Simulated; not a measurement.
# NdNi5, PBE +U: a self-consistent calculation at fixed positions

Program: an electronic-structure code (development build), plane waves with its own PAW datasets. The cell matches entry 1539222 of the Crystallography Open Database, at 1.005 times its volume per atom.

## Input

Lengths are in Å, energies in eV and positions fractional. Keys for the starting density, mixing and convergence are left out.

```yaml
crystal:
  lattice:
    - [4.93418291, 0.0, 0.0]
    - [-2.46709146, 4.27312661, 0.0]
    - [0.0, 0.0, 3.96357324]
  atoms:
    - { symbol: Nd, position: [0.0, 0.0, 0.0], spin: 3.0 }
    - { symbol: Ni, position: [0.5, 0.0, 0.5], spin: -2.0 }
    - { symbol: Ni, position: [0.5, 0.5, 0.5], spin: 2.0 }
    - { symbol: Ni, position: [0.0, 0.5, 0.5], spin: -2.0 }
    - { symbol: Ni, position: [0.3333, 0.6667, 0.0], spin: 2.0 }
    - { symbol: Ni, position: [0.6666, 0.3333, 0.0], spin: -2.0 }
kpoints:
  mp_grid: { grid: [4, 4, 5], shift: [0.0, 0.0, 0.0] }
magnetization:
  spin_polarized: true
scf:
  occupations: { method: fermi_dirac, width: 0.0618 }
hamiltonian:
  pseudopotentials: { kind: paw }
  xc: pbe
  hubbard: { projectors: atomic, sites: [{ species: Ni, l: d, u_eff: 2.3 }] }
basis:
  ecutwfc: 420
```

## Result

- Free energy: -36526.4933 eV per cell, -6087.7489 eV per atom (its zero depends on the PAW datasets)
- Energy extrapolated to zero smearing: -36526.4591 eV per cell
- Valence electrons: 104
- k-points at the start of the run: 42 (the crystal's symmetry wasn't imposed)
- Spin: collinear
- Total spin moment of the cell: about 1.6 μB

Electrons near each atom are the smooth valence density's integral over a sphere (radii in Å: Nd 1.40, Ni 1.38). The spheres may overlap, only waves up to 11 Å⁻¹ are summed, and the values aren't ionic charges. The spin moments are the program's own, from other spheres that don't overlap.

| Atom | Electrons | Spin moment, μB |
|---|---|---|
| Nd 1 | 11.58 | 3.11 |
| Ni 2 | 17.89 | -0.41 |
| Ni 3 | 17.89 | -0.41 |
| Ni 4 | 17.89 | -0.42 |
| Ni 5 | 17.90 | -0.36 |
| Ni 6 | 17.90 | -0.36 |

Long-wave Fourier components of the smooth valence density, as its integral over the cell times exp(-iG·r), in electrons:

| h k l | d, Å | Re | Im |
|---|---|---|---|
| 1 -1 0 | 4.273 | -21.9 | 0.00 |
| 1 0 0 | 4.273 | -21.9 | 0.00 |
| 0 1 0 | 4.273 | -21.9 | 0.00 |
| 0 0 1 | 3.964 | -6.41 | 0.00 |
| 1 -1 1 | 2.906 | 6.29 | 0.00 |
| 1 -1 -1 | 2.906 | 6.29 | 0.00 |
| 1 0 1 | 2.906 | 6.29 | 0.00 |
| 1 0 -1 | 2.906 | 6.29 | 0.00 |
| 0 1 1 | 2.906 | 6.30 | 0.00 |
| 0 1 -1 | 2.906 | 6.30 | 0.00 |
| 2 -1 0 | 2.467 | 17.0 | 0.02 |
| 1 -2 0 | 2.467 | 17.1 | 0.01 |
| 1 1 0 | 2.467 | 17.0 | 0.01 |
| 2 -2 0 | 2.137 | 25.7 | -0.01 |

This state isn't known to be the ground state. An open f shell has many self-consistent states, and a run often ends in a higher one.
